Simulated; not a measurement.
# ReTi, a composed functional: a self-consistent calculation at fixed positions

Program: an electronic-structure code (development build), plane waves with its own PAW datasets. The system is an isolated atom, molecule or cluster in a periodic box.

## Input

Lengths are in Å, energies in eV and positions fractional. Keys for the starting density, mixing and convergence are left out.

```yaml
crystal:
  lattice:
    - [11.898727, 0.0, 0.0]
    - [0.0, 10.423091, 0.0]
    - [0.0, 0.0, 13.439388]
  atoms:
    - { symbol: Re, position: [0.369561, 0.846199, 0.447981] }
    - { symbol: Ti, position: [0.554778, 0.672125, 0.336032] }
kpoints:
  mp_grid: { grid: [1, 1, 1], shift: [0.0, 0.0, 0.0] }
magnetization:
  spin_polarized: false
scf:
  occupations: { method: gaussian, width: 0.1807 }
  lower_state_search: "off"
hamiltonian:
  pseudopotentials: { kind: paw }
  xc: { exchange: slater, correlation: lyp }
basis:
  ecutwfc: 420
```

## Result

- Free energy: -12917.5039 eV per cell, -6458.7520 eV per atom (its zero depends on the PAW datasets)
- Energy extrapolated to zero smearing: -12917.2521 eV per cell
- Valence electrons: 27
- k-points at the start of the run: 1
- Spin: not polarised

Electrons near each atom are the smooth valence density's integral over a sphere (radii in Å: Re 1.40, Ti 1.40). The spheres may overlap, only waves up to 11 Å⁻¹ are summed, and the values aren't ionic charges.

| Atom | Electrons |
|---|---|
| Re 1 | 12.97 |
| Ti 2 | 10.34 |

Long-wave Fourier components of the smooth valence density, as its integral over the cell times exp(-iG·r), in electrons:

| h k l | d, Å | Re | Im |
|---|---|---|---|
| 0 0 1 | 13.439 | -19.7 | -14.5 |
| 1 0 0 | 11.899 | -20.6 | -6.81 |
| 0 1 0 | 10.423 | 2.89 | 21.7 |
| 1 0 1 | 8.909 | 14.2 | 19.6 |
| 1 0 -1 | 8.909 | 14.6 | -4.17 |
| 0 1 1 | 8.236 | 7.10 | -13.9 |
| 0 1 -1 | 8.236 | -16.6 | -17.5 |
| 1 1 0 | 7.840 | 4.45 | -23.9 |
| 1 -1 0 | 7.840 | -5.68 | 9.42 |
| 1 1 1 | 6.772 | -16.4 | 15.3 |
| 1 1 -1 | 6.772 | 9.55 | 19.7 |
| 1 -1 1 | 6.772 | 15.1 | -7.92 |
| 1 -1 -1 | 6.772 | 1.71 | -3.36 |
| 0 0 2 | 6.720 | 5.54 | 17.3 |

This state isn't known to be the ground state.
